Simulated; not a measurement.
# Se6NaBiCs2, PBE: a self-consistent calculation at fixed positions

Program: an electronic-structure code (development build), plane waves with its own PAW datasets. The cell is a known structure type with other elements put in, at an estimated volume. It was generated, and needn't be a real material.

## Input

Lengths are in Å, energies in eV and positions fractional. Keys for the starting density, mixing and convergence are left out.

```yaml
crystal:
  lattice:
    - [0.0, 5.248323, 5.248323]
    - [5.248323, 0.0, 5.248323]
    - [5.248323, 5.248323, 0.0]
  atoms:
    - { symbol: Se, position: [0.76, 0.24, 0.24] }
    - { symbol: Se, position: [0.24, 0.76, 0.24] }
    - { symbol: Se, position: [0.24, 0.76, 0.76] }
    - { symbol: Se, position: [0.76, 0.24, 0.76] }
    - { symbol: Se, position: [0.24, 0.24, 0.76] }
    - { symbol: Se, position: [0.76, 0.76, 0.24] }
    - { symbol: Na, position: [0.5, 0.5, 0.5] }
    - { symbol: Bi, position: [0.0, 0.0, 0.0] }
    - { symbol: Cs, position: [0.25, 0.25, 0.25] }
    - { symbol: Cs, position: [0.75, 0.75, 0.75] }
kpoints:
  mp_grid: { grid: [3, 3, 3], shift: [0.0, 0.0, 0.0] }
magnetization:
  spin_polarized: false
scf:
  occupations: { method: fermi_dirac }
  lower_state_search: "off"
hamiltonian:
  pseudopotentials: { kind: paw }
  xc: pbe
basis:
  ecutwfc: 420
```

## Result

- Free energy: -58039.8539 eV per cell, -5803.9854 eV per atom (its zero depends on the PAW datasets)
- Energy extrapolated to zero smearing: -58039.7200 eV per cell
- Valence electrons: 138
- k-points at the start of the run: 4
- Spin: not polarised

Electrons near each atom are the smooth valence density's integral over a sphere (radii in Å: Se 1.40, Na 1.40, Bi 1.40, Cs 1.40). The spheres may overlap, only waves up to 11 Å⁻¹ are summed, and the values aren't ionic charges.

| Atom | Electrons |
|---|---|
| Se 1 | 14.96 |
| Se 2 | 14.96 |
| Se 3 | 14.96 |
| Se 4 | 14.96 |
| Se 5 | 14.96 |
| Se 6 | 14.96 |
| Na 7 | 8.47 |
| Bi 8 | 13.20 |
| Cs 9 | 6.78 |
| Cs 10 | 6.78 |

Long-wave Fourier components of the smooth valence density, as its integral over the cell times exp(-iG·r), in electrons:

| h k l | d, Å | Re | Im |
|---|---|---|---|
| 0 0 1 | 6.060 | 9.70 | 0.00 |
| 0 1 0 | 6.060 | 9.70 | 0.00 |
| 1 0 0 | 6.060 | 9.70 | 0.00 |
| 1 1 1 | 6.060 | 9.70 | 0.00 |
| 0 1 1 | 5.248 | 35.4 | 0.00 |
| 1 0 1 | 5.248 | 35.4 | 0.00 |
| 1 1 0 | 5.248 | 35.4 | 0.00 |
| 0 1 -1 | 3.711 | 0.94 | 0.00 |
| 1 0 -1 | 3.711 | 0.94 | 0.00 |
| 1 1 2 | 3.711 | 0.94 | 0.00 |
| 1 2 1 | 3.711 | 0.94 | 0.00 |
| 1 -1 0 | 3.711 | 0.94 | 0.00 |
| 2 1 1 | 3.711 | 0.94 | 0.00 |
| 0 1 2 | 3.165 | 0.10 | 0.00 |

This state isn't known to be the ground state.
